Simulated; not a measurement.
# H4F6Zr2, a composed functional: a self-consistent calculation at fixed positions

Program: an electronic-structure code (development build), plane waves with its own PAW datasets. The cell is a known structure type with other elements put in, at an estimated volume, with no exact symmetry. It was generated, and needn't be a real material.

## Input

Lengths are in Å, energies in eV and positions fractional. Keys for the starting density, mixing and convergence are left out.

```yaml
crystal:
  lattice:
    - [2.62563113, 4.46954215, 0.00421883]
    - [2.74810815, -4.54289735, -0.00660246]
    - [2.0605662, -0.03409288, -4.96809708]
  atoms:
    - { symbol: H, position: [0.735676, 0.256818, 0.753336] }
    - { symbol: H, position: [0.267694, 0.73048, 0.256622] }
    - { symbol: F, position: [0.513904, 0.00067, 0.504465] }
    - { symbol: F, position: [0.9866, 0.498798, 0.002853] }
    - { symbol: Zr, position: [0.056073, 0.882968, 0.7651] }
    - { symbol: Zr, position: [0.909573, 0.060242, 0.261375] }
    - { symbol: F, position: [0.867817, 0.700031, 0.525619] }
    - { symbol: F, position: [0.34764, 0.123207, 0.962626] }
    - { symbol: F, position: [0.157985, 0.307683, 0.494336] }
    - { symbol: F, position: [0.675503, 0.838434, 0.025278] }
    - { symbol: H, position: [0.440666, 0.567894, 0.749481] }
    - { symbol: H, position: [0.570238, 0.419429, 0.274534] }
kpoints:
  mp_grid: { grid: [4, 4, 4], shift: [0.0, 0.0, 0.0] }
magnetization:
  spin_polarized: false
scf:
  occupations: { method: fermi_dirac, width: 0.0208 }
  lower_state_search: "off"
hamiltonian:
  pseudopotentials: { kind: paw }
  xc: { exchange: { rpbe: 0.44, slater: 0.56 }, correlation: pbe }
basis:
  ecutwfc: 420
```

## Result

- Free energy: -13037.9519 eV per cell, -1086.4960 eV per atom (its zero depends on the PAW datasets)
- Energy extrapolated to zero smearing: -13037.9442 eV per cell
- Valence electrons: 70
- k-points at the start of the run: 36
- Spin: not polarised

Electrons near each atom are the smooth valence density's integral over a sphere (radii in Å: H 0.66, F 0.96, Zr 1.40). The spheres may overlap, only waves up to 11 Å⁻¹ are summed, and the values aren't ionic charges.

| Atom | Electrons |
|---|---|
| H 1 | 0.46 |
| H 2 | 0.47 |
| F 3 | 6.69 |
| F 4 | 6.71 |
| Zr 5 | 10.50 |
| Zr 6 | 10.20 |
| F 7 | 6.79 |
| F 8 | 6.66 |
| F 9 | 6.68 |
| F 10 | 6.72 |
| H 11 | 0.51 |
| H 12 | 0.49 |

Long-wave Fourier components of the smooth valence density, as its integral over the cell times exp(-iG·r), in electrons:

| h k l | d, Å | Re | Im |
|---|---|---|---|
| 0 0 1 | 4.967 | -0.08 | 1.34 |
| 1 -1 0 | 4.505 | 6.69 | -1.74 |
| 0 1 0 | 4.391 | 15.5 | 3.33 |
| 1 0 0 | 4.302 | 13.7 | 2.42 |
| 0 1 1 | 4.043 | -6.96 | 0.80 |
| 1 0 1 | 3.967 | 5.76 | 1.17 |
| 1 -1 -1 | 3.341 | -15.3 | -1.55 |
| 1 -1 1 | 3.333 | 10.7 | -2.83 |
| 0 1 -1 | 2.844 | 3.92 | 1.90 |
| 1 0 -1 | 2.822 | -6.00 | 0.16 |
| 1 1 1 | 2.665 | -1.31 | -3.48 |
| 1 -2 0 | 2.597 | -0.61 | -1.83 |
| 0 1 2 | 2.569 | 0.01 | 1.50 |
| 1 0 2 | 2.547 | -1.41 | -0.24 |

This state isn't known to be the ground state.
